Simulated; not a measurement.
# Sn4Ce2Li2, r2SCAN: a self-consistent calculation at fixed positions

Program: an electronic-structure code (development build), plane waves with its own PAW datasets. The cell is strained, with displaced atoms. It was generated, and needn't be a real material.

## Input

Lengths are in Å, energies in eV and positions fractional. Keys for the starting density, mixing and convergence are left out.

```yaml
crystal:
  lattice:
    - [4.406707, -0.02342, -0.003313]
    - [2.250951, -8.968513, -0.00788]
    - [0.003372, -0.003116, -4.478659]
  atoms:
    - { symbol: Sn, position: [0.439237, 0.109776, 0.8135] }
    - { symbol: Sn, position: [0.497519, 0.959897, 0.266686] }
    - { symbol: Ce, position: [0.074263, 0.805549, 0.819333] }
    - { symbol: Ce, position: [0.878921, 0.19222, 0.286507] }
    - { symbol: Sn, position: [0.770465, 0.503599, 0.774367] }
    - { symbol: Sn, position: [0.268323, 0.493716, 0.240496] }
    - { symbol: Li, position: [0.306663, 0.382688, 0.698808] }
    - { symbol: Li, position: [0.658625, 0.607492, 0.247724] }
kpoints:
  mp_grid: { grid: [4, 2, 4], shift: [0.0, 0.0, 0.0] }
magnetization:
  spin_polarized: false
scf:
  occupations: { method: methfessel_paxton, width: 0.0132 }
  lower_state_search: standard
hamiltonian:
  pseudopotentials: { kind: paw }
  xc: r2scan
basis:
  ecutwfc: 500
```

## Result

- Free energy: -37745.7078 eV per cell, -4718.2135 eV per atom (its zero depends on the PAW datasets)
- Energy extrapolated to zero smearing: -37745.7078 eV per cell
- Valence electrons: 86
- k-points at the start of the run: 20
- Spin: not polarised

Electrons near each atom are the smooth valence density's integral over a sphere (radii in Å: Sn 1.40, Ce 1.40, Li 1.40). The spheres may overlap, only waves up to 11 Å⁻¹ are summed, and the values aren't ionic charges.

| Atom | Electrons |
|---|---|
| Sn 1 | 12.63 |
| Sn 2 | 12.64 |
| Ce 3 | 9.23 |
| Ce 4 | 9.36 |
| Sn 5 | 12.46 |
| Sn 6 | 12.49 |
| Li 7 | 3.51 |
| Li 8 | 3.43 |

Long-wave Fourier components of the smooth valence density, as the integral over the cell of the density times exp(-iG·r), in electrons:

| h k l | d, Å | Re | Im |
|---|---|---|---|
| 0 1 0 | 8.956 | -0.24 | -5.37 |
| 0 0 1 | 4.479 | 6.10 | -1.59 |
| 0 2 0 | 4.478 | 22.2 | -5.14 |
| 1 1 0 | 4.290 | -10.2 | 2.15 |
| 1 0 0 | 4.268 | -10.5 | -2.55 |
| 0 1 1 | 4.008 | -0.33 | -0.73 |
| 0 1 -1 | 4.003 | 1.94 | 4.44 |
| 1 2 0 | 3.564 | -11.3 | 3.17 |
| 1 -1 0 | 3.528 | -12.1 | -6.10 |
| 0 2 1 | 3.169 | 4.02 | -8.49 |
| 0 2 -1 | 3.164 | -2.42 | 3.82 |
| 1 1 1 | 3.101 | 1.86 | -1.08 |
| 1 1 -1 | 3.095 | -5.27 | 4.44 |
| 1 0 1 | 3.092 | -6.31 | 2.68 |

This state isn't known to be the ground state. Spin polarisation was switched off, and a magnetic state may lie much lower.
